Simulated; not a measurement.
# Lu2B6I2, revPBE0: a self-consistent calculation at fixed positions

Program: an electronic-structure code (development build), plane waves with its own PAW datasets. The cell is a known structure type with other elements put in, then strained and with its atoms displaced. It was generated, and needn't be a real material.

## Input

Lengths are in Å, energies in eV and positions fractional. Keys for the starting density, mixing and convergence are left out.

```yaml
crystal:
  lattice:
    - [5.728696, -0.001455, -0.00164]
    - [-2.865608, 4.961218, 0.000753]
    - [-0.001644, -7.8e-05, 5.740045]
  atoms:
    - { symbol: Lu, position: [0.345137, 0.654675, 0.233037] }
    - { symbol: Lu, position: [0.670081, 0.343164, 0.765493] }
    - { symbol: B, position: [0.77119, 0.547299, 0.283386] }
    - { symbol: B, position: [0.232118, 0.778564, 0.747741] }
    - { symbol: B, position: [0.474376, 0.238774, 0.258603] }
    - { symbol: B, position: [0.228584, 0.454957, 0.777621] }
    - { symbol: B, position: [0.753729, 0.233581, 0.262864] }
    - { symbol: B, position: [0.572684, 0.761848, 0.757261] }
    - { symbol: I, position: [0.027784, 0.017125, 0.987886] }
    - { symbol: I, position: [0.009357, 0.978569, 0.478011] }
kpoints:
  mp_grid: { grid: [2, 2, 2], shift: [0, 0, 0] }
magnetization:
  spin_polarized: false
scf:
  occupations: { method: fermi_dirac, width: 0.0298 }
hamiltonian:
  pseudopotentials: { kind: paw }
  xc: revpbe0
basis:
  ecutwfc: 420
```

## Result

The hybrid ran on the mesh above. Its free energy and density were then corrected to a 4×4×3 mesh, by adding the change that a revPBE run showed between the two meshes.

- Free energy: -45445.3752 eV per cell, -4544.5375 eV per atom (its zero depends on the PAW datasets)
- Valence electrons: 102
- k-points at the start of the run: 8
- Spin: not polarised

Electrons near each atom are the smooth valence density's integral over a sphere (radii in Å: Lu 1.40, B 1.15, I 1.40). The spheres may overlap, only waves up to 11 Å⁻¹ are summed, and the values aren't ionic charges.

| Atom | Electrons |
|---|---|
| Lu 1 | 22.61 |
| Lu 2 | 22.62 |
| B 3 | 2.86 |
| B 4 | 2.60 |
| B 5 | 2.97 |
| B 6 | 2.69 |
| B 7 | 2.92 |
| B 8 | 2.58 |
| I 9 | 15.10 |
| I 10 | 15.09 |

Long-wave Fourier components of the smooth valence density, as its integral over the cell times exp(-iG·r), in electrons:

| h k l | d, Å | Re | Im |
|---|---|---|---|
| 0 0 1 | 5.740 | 4.24 | -0.89 |
| 1 -1 0 | 4.962 | 6.73 | -3.06 |
| 0 1 0 | 4.960 | -0.01 | 0.15 |
| 1 0 0 | 4.960 | 1.51 | -1.39 |
| 1 -1 -1 | 3.755 | -29.2 | 4.59 |
| 1 0 -1 | 3.754 | 24.1 | -3.34 |
| 0 1 -1 | 3.753 | -27.7 | -2.19 |
| 0 1 1 | 3.753 | 23.6 | -2.96 |
| 1 -1 1 | 3.753 | 26.8 | 0.52 |
| 1 0 1 | 3.752 | -28.3 | -1.00 |
| 0 0 2 | 2.870 | -21.3 | 5.08 |
| 1 -2 0 | 2.865 | 51.9 | -5.29 |
| 2 -1 0 | 2.864 | 52.0 | -7.73 |
| 1 1 0 | 2.863 | 52.6 | -3.11 |

This state isn't known to be the ground state.
